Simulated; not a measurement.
# La4Se4O4, PBE: a self-consistent calculation at fixed positions

Program: an electronic-structure code (development build), plane waves with its own PAW datasets. The cell is a known structure type with other elements put in, then strained and with its atoms displaced. It was generated, and needn't be a real material.

## Input

Lengths are in Å, energies in eV and positions fractional. Keys for the starting density, mixing and convergence are left out.

```yaml
crystal:
  lattice:
    - [-0.11831, 5.997013, 0.035663]
    - [6.703204, -3.130045, 0.099607]
    - [-0.105539, -0.035633, -6.121908]
  atoms:
    - { symbol: La, position: [0.345831, 0.679185, 0.987628] }
    - { symbol: La, position: [0.141853, 0.309327, 0.499978] }
    - { symbol: La, position: [0.656709, 0.317192, 0.004432] }
    - { symbol: La, position: [0.841685, 0.686588, 0.49777] }
    - { symbol: Se, position: [0.353059, 0.992316, 0.627568] }
    - { symbol: Se, position: [0.126962, 0.993424, 0.107839] }
    - { symbol: Se, position: [0.606978, 0.993421, 0.371611] }
    - { symbol: Se, position: [0.8734, 0.018058, 0.869391] }
    - { symbol: O, position: [0.505025, 0.487365, 0.760206] }
    - { symbol: O, position: [0.984443, 0.489941, 0.243829] }
    - { symbol: O, position: [0.494966, 0.501734, 0.234165] }
    - { symbol: O, position: [0.010666, 0.517001, 0.744053] }
kpoints:
  mp_grid: { grid: [4, 3, 3], shift: [0.5, 0.0, 0.5] }
magnetization:
  spin_polarized: false
scf:
  occupations: { method: fermi_dirac }
  lower_state_search: "off"
hamiltonian:
  pseudopotentials: { kind: paw }
  xc: pbe
basis:
  ecutwfc: 420
```

## Result

- Free energy: -49166.0059 eV per cell, -4097.1672 eV per atom (its zero depends on the PAW datasets)
- Energy extrapolated to zero smearing: -49166.0057 eV per cell
- Valence electrons: 132
- k-points at the start of the run: 18
- Spin: not polarised

Electrons near each atom are the smooth valence density's integral over a sphere (radii in Å: La 1.40, Se 1.40, O 0.95). The spheres may overlap, only waves up to 11 Å⁻¹ are summed, and the values aren't ionic charges.

| Atom | Electrons |
|---|---|
| La 1 | 8.26 |
| La 2 | 8.18 |
| La 3 | 8.29 |
| La 4 | 8.20 |
| Se 5 | 15.29 |
| Se 6 | 15.30 |
| Se 7 | 15.28 |
| Se 8 | 15.33 |
| O 9 | 5.64 |
| O 10 | 5.65 |
| O 11 | 5.64 |
| O 12 | 5.65 |

Long-wave Fourier components of the smooth valence density, as its integral over the cell times exp(-iG·r), in electrons:

| h k l | d, Å | Re | Im |
|---|---|---|---|
| 0 1 0 | 6.637 | 21.6 | -0.05 |
| 0 0 1 | 6.119 | 2.03 | 1.76 |
| 1 -1 0 | 5.546 | -1.48 | -1.32 |
| 1 0 0 | 5.382 | 0.51 | -1.76 |
| 0 1 -1 | 4.580 | -0.98 | -2.74 |
| 0 1 1 | 4.422 | -0.18 | -0.30 |
| 1 -1 1 | 4.115 | 12.4 | 1.60 |
| 1 -1 -1 | 4.103 | 12.5 | -0.94 |
| 1 0 -1 | 4.094 | 8.59 | -2.02 |
| 1 0 1 | 3.991 | 12.3 | 2.80 |
| 1 -2 0 | 3.629 | -2.82 | 1.08 |
| 1 1 0 | 3.494 | 1.94 | -3.65 |
| 0 2 0 | 3.318 | 52.0 | 0.35 |
| 1 -2 1 | 3.151 | 33.9 | 0.68 |

This state isn't known to be the ground state.
